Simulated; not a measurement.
# Ga2Tb, a composed functional: a self-consistent calculation at fixed positions

Program: an electronic-structure code (development build), plane waves with its own PAW datasets. The cell is a known structure type with other elements put in, at an estimated volume. It was generated, and needn't be a real material.

## Input

Lengths are in Å, energies in eV and positions fractional. Keys for the starting density, mixing and convergence are left out.

```yaml
crystal:
  lattice:
    - [2.13985412, 3.70633593, 0.0]
    - [-2.13985412, 3.70633593, 0.0]
    - [0.0, 0.0, 4.45207924]
  atoms:
    - { symbol: Ga, position: [0.3333, 0.3334, 0.5] }
    - { symbol: Ga, position: [0.6666, 0.6667, 0.5] }
    - { symbol: Tb, position: [0.0, 0.0, 0.0] }
kpoints:
  mp_grid: { grid: [5, 5, 4], shift: [0.0, 0.0, 0.5] }
magnetization:
  spin_polarized: false
scf:
  occupations: { method: fermi_dirac }
  lower_state_search: "off"
hamiltonian:
  pseudopotentials: { kind: paw }
  xc: { exchange: pbe, correlation: lyp }
basis:
  ecutwfc: 420
```

## Result

- Free energy: -17498.2510 eV per cell, -5832.7503 eV per atom (its zero depends on the PAW datasets)
- Energy extrapolated to zero smearing: -17497.8055 eV per cell
- Valence electrons: 45
- k-points at the start of the run: 18
- Spin: not polarised

Electrons near each atom are the smooth valence density's integral over a sphere (radii in Å: Ga 1.40, Tb 1.40). The spheres may overlap, only waves up to 11 Å⁻¹ are summed, and the values aren't ionic charges.

| Atom | Electrons |
|---|---|
| Ga 1 | 12.22 |
| Ga 2 | 12.22 |
| Tb 3 | 16.80 |

Long-wave Fourier components of the smooth valence density, as its integral over the cell times exp(-iG·r), in electrons:

| h k l | d, Å | Re | Im |
|---|---|---|---|
| 0 0 1 | 4.452 | -6.96 | 0.00 |
| 0 1 0 | 3.706 | 3.21 | 0.00 |
| 1 0 0 | 3.706 | 3.21 | 0.00 |
| 1 1 0 | 3.706 | 3.21 | 0.00 |
| 0 1 1 | 2.849 | 20.0 | 0.00 |
| 0 1 -1 | 2.849 | 20.0 | 0.00 |
| 1 0 1 | 2.849 | 20.0 | 0.00 |
| 1 0 -1 | 2.849 | 20.0 | 0.00 |
| 1 1 1 | 2.849 | 20.0 | 0.00 |
| 1 1 -1 | 2.849 | 20.0 | 0.00 |
| 0 0 2 | 2.226 | 23.8 | 0.00 |
| 1 -1 0 | 2.140 | 23.0 | 0.01 |
| 1 2 0 | 2.140 | 23.0 | 0.00 |
| 2 1 0 | 2.140 | 23.0 | 0.00 |

A later search on this cell and these settings reached a state 22 meV per atom lower, so the state above isn't the ground state.
